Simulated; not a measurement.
# NaO2Rh, LDA with spin-orbit coupling: a self-consistent calculation at fixed positions

Program: an electronic-structure code (development build), plane waves with its own PAW datasets. The cell is strained, with displaced atoms. It was generated, and needn't be a real material.

## Input

Lengths are in Å, energies in eV and positions fractional. Keys for the starting density, mixing and convergence are left out.

```yaml
crystal:
  lattice:
    - [3.026076, 0.021848, 0.005413]
    - [-1.494117, 2.72435, -0.058788]
    - [-0.003568, -1.931734, 5.191484]
  atoms:
    - { symbol: Na, position: [0.985668, 0.993359, 0.990338] }
    - { symbol: O, position: [0.238141, 0.467451, 0.700258] }
    - { symbol: O, position: [0.777971, 0.548282, 0.303164] }
    - { symbol: Rh, position: [0.509721, 0.010695, 0.49762], spin: 1, spin_axis: [-0.00064, -0.34874, 0.93722] }
kpoints:
  mp_grid: { grid: [7, 7, 4], shift: [0.5, 0.5, 0.5] }
magnetization:
  noncollinear: true
  spin_orbit: true
scf:
  occupations: { method: fermi_dirac, width: 0.0608 }
hamiltonian:
  pseudopotentials: { kind: paw_fr }
  xc: lda
basis:
  ecutwfc: 420
```

## Result

- Free energy: -8857.2071 eV per cell, -2214.3018 eV per atom (its zero depends on the PAW datasets)
- Energy extrapolated to zero smearing: -8857.2070 eV per cell
- Valence electrons: 38
- k-points at the start of the run: 196
- Spin: spinor wavefunctions, with every site's spin moment under 0.01 μB

Electrons near each atom are the smooth valence density's integral over a sphere (radii in Å: Na 1.40, O 0.95, Rh 1.40). The spheres may overlap, only waves up to 11 Å⁻¹ are summed, and the values aren't ionic charges.

| Atom | Electrons |
|---|---|
| Na 1 | 8.55 |
| O 2 | 5.67 |
| O 3 | 5.67 |
| Rh 4 | 16.75 |

Long-wave Fourier components of the smooth valence density, as the integral over the cell of the density times exp(-iG·r), in electrons:

| h k l | d, Å | Re | Im |
|---|---|---|---|
| 0 0 1 | 5.151 | -9.80 | 0.31 |
| 0 1 -1 | 2.711 | -2.75 | 0.66 |
| 1 0 0 | 2.617 | -2.17 | 1.09 |
| 1 -1 0 | 2.584 | -2.07 | 0.25 |
| 0 0 2 | 2.575 | 8.97 | 1.16 |
| 0 1 0 | 2.544 | 7.70 | 0.02 |
| 1 0 -1 | 2.531 | 7.57 | -0.20 |
| 1 -1 1 | 2.509 | 7.50 | 0.95 |
| 0 1 -2 | 2.276 | 20.2 | -1.42 |
| 1 0 1 | 2.176 | 19.1 | 0.13 |
| 1 -1 -1 | 2.151 | 18.9 | -0.08 |
| 1 0 -2 | 2.034 | 1.50 | 0.37 |
| 1 -1 2 | 2.027 | 1.39 | 0.59 |
| 0 1 1 | 2.006 | 1.76 | 0.70 |

This state isn't known to be the ground state.
